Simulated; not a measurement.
# Sc4Pt6GeSi3, r2SCAN: a self-consistent calculation at fixed positions

Program: an electronic-structure code (development build), plane waves with its own PAW datasets. The cell is a crystal's, with a point defect. It was generated, and needn't be a real material.

## Input

Lengths are in Å, energies in eV and positions fractional. Keys for the starting density, mixing and convergence are left out.

```yaml
crystal:
  lattice:
    - [6.209251, -0.03241, 0.138285]
    - [-0.044312, 8.706949, -0.049959]
    - [0.087831, -0.023208, 3.939694]
  atoms:
    - { symbol: Sc, position: [0.357521, 0.187763, 0.980433] }
    - { symbol: Sc, position: [0.618958, 0.895195, 0.917682] }
    - { symbol: Sc, position: [0.879903, 0.333432, 0.999286] }
    - { symbol: Sc, position: [0.137671, 0.648566, 0.040014] }
    - { symbol: Pt, position: [0.195665, 0.41042, 0.518534] }
    - { symbol: Pt, position: [0.837018, 0.565241, 0.445222] }
    - { symbol: Pt, position: [0.688043, 0.082393, 0.450586] }
    - { symbol: Pt, position: [0.328933, 0.920972, 0.4826] }
    - { symbol: Pt, position: [0.967806, 0.021276, 0.034051] }
    - { symbol: Pt, position: [0.478417, 0.502315, 0.942708] }
    - { symbol: Ge, position: [0.057454, 0.182945, 0.513265] }
    - { symbol: Si, position: [0.932105, 0.872272, 0.472533] }
    - { symbol: Si, position: [0.547366, 0.359381, 0.468919] }
    - { symbol: Si, position: [0.48891, 0.655873, 0.486917] }
kpoints:
  mp_grid: { grid: [3, 2, 5], shift: [0.5, 0.0, 0.0] }
magnetization:
  spin_polarized: false
scf:
  occupations: { method: fermi_dirac }
  lower_state_search: "off"
hamiltonian:
  pseudopotentials: { kind: paw }
  xc: r2scan
basis:
  ecutwfc: 500
```

## Result

- Free energy: -90013.3641 eV per cell, -6429.5260 eV per atom (its zero depends on the PAW datasets)
- Energy extrapolated to zero smearing: -90013.3046 eV per cell
- Valence electrons: 178
- k-points at the start of the run: 16
- Spin: not polarised

Electrons near each atom are the smooth valence density's integral over a sphere (radii in Å: Sc 1.40, Pt 1.40, Ge 1.40, Si 1.40). The spheres may overlap, only waves up to 11 Å⁻¹ are summed, and the values aren't ionic charges.

| Atom | Electrons |
|---|---|
| Sc 1 | 9.76 |
| Sc 2 | 10.08 |
| Sc 3 | 9.86 |
| Sc 4 | 9.77 |
| Pt 5 | 17.73 |
| Pt 6 | 17.37 |
| Pt 7 | 17.62 |
| Pt 8 | 17.22 |
| Pt 9 | 17.75 |
| Pt 10 | 17.68 |
| Ge 11 | 14.10 |
| Si 12 | 4.16 |
| Si 13 | 4.40 |
| Si 14 | 4.10 |

Long-wave Fourier components of the smooth valence density, as its integral over the cell times exp(-iG·r), in electrons:

| h k l | d, Å | Re | Im |
|---|---|---|---|
| 0 1 0 | 8.706 | 4.11 | -17.8 |
| 1 0 0 | 6.204 | 8.66 | -3.85 |
| 1 -1 0 | 5.077 | 4.53 | 18.3 |
| 1 1 0 | 5.029 | -0.27 | -3.64 |
| 0 2 0 | 4.353 | 38.8 | -6.76 |
| 0 0 1 | 3.937 | -13.4 | -3.67 |
| 0 1 -1 | 3.602 | -4.98 | 9.59 |
| 1 -2 0 | 3.580 | -23.8 | 22.4 |
| 0 1 1 | 3.572 | -1.38 | 1.14 |
| 1 2 0 | 3.547 | 8.02 | -2.86 |
| 1 0 1 | 3.393 | -1.28 | -6.15 |
| 1 0 -1 | 3.259 | -12.3 | 12.8 |
| 1 -1 1 | 3.178 | 11.5 | 7.40 |
| 1 1 1 | 3.145 | 27.2 | 11.5 |

This state isn't known to be the ground state.
